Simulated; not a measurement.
# AgCd2Au, revPBE: a self-consistent calculation at fixed positions

Program: an electronic-structure code (development build), plane waves with its own PAW datasets. The cell is strained, with displaced atoms. It was generated, and needn't be a real material.

## Input

Lengths are in Å, energies in eV and positions fractional. Keys for the starting density, mixing and convergence are left out.

```yaml
crystal:
  lattice:
    - [0.055588, 3.342187, 3.311256]
    - [3.325242, 0.029979, 3.336865]
    - [3.327103, 3.369657, 0.028118]
  atoms:
    - { symbol: Ag, position: [0.043451, 0.046992, 0.967404] }
    - { symbol: Cd, position: [0.225206, 0.241239, 0.26241] }
    - { symbol: Cd, position: [0.779296, 0.75269, 0.733643] }
    - { symbol: Au, position: [0.504921, 0.501791, 0.494329] }
kpoints:
  mp_grid: { grid: [5, 5, 5], shift: [0.0, 0.5, 0.5] }
magnetization:
  spin_polarized: false
scf:
  occupations: { method: fermi_dirac }
  lower_state_search: "off"
hamiltonian:
  pseudopotentials: { kind: paw }
  xc: revpbe
basis:
  ecutwfc: 420
```

## Result

- Free energy: -37276.3134 eV per cell, -9319.0784 eV per atom (its zero depends on the PAW datasets)
- Energy extrapolated to zero smearing: -37276.2940 eV per cell
- Valence electrons: 78
- k-points at the start of the run: 63
- Spin: not polarised

Electrons near each atom are the smooth valence density's integral over a sphere (radii in Å: Ag 1.40, Cd 1.40, Au 1.40). The spheres may overlap, only waves up to 11 Å⁻¹ are summed, and the values aren't ionic charges.

| Atom | Electrons |
|---|---|
| Ag 1 | 18.15 |
| Cd 2 | 18.86 |
| Cd 3 | 18.84 |
| Au 4 | 17.89 |

Long-wave Fourier components of the smooth valence density, as its integral over the cell times exp(-iG·r), in electrons:

| h k l | d, Å | Re | Im |
|---|---|---|---|
| 1 1 1 | 3.873 | -3.93 | -5.20 |
| 0 0 1 | 3.829 | -2.46 | 2.44 |
| 0 1 0 | 3.827 | 1.09 | -4.08 |
| 1 0 0 | 3.787 | 5.29 | -3.56 |
| 1 0 1 | 3.341 | -2.34 | -0.82 |
| 1 1 0 | 3.310 | -3.95 | -7.97 |
| 0 1 1 | 3.298 | -2.43 | -1.81 |
| 1 1 2 | 2.367 | 41.3 | -0.70 |
| 1 2 1 | 2.355 | 38.8 | -5.60 |
| 2 1 1 | 2.352 | 38.2 | -6.31 |
| 0 1 -1 | 2.350 | 39.7 | -5.14 |
| 1 -1 0 | 2.327 | 40.5 | -0.67 |
| 1 0 -1 | 2.317 | 38.6 | -5.74 |
| 2 1 2 | 2.023 | 4.19 | -3.48 |

This state isn't known to be the ground state.
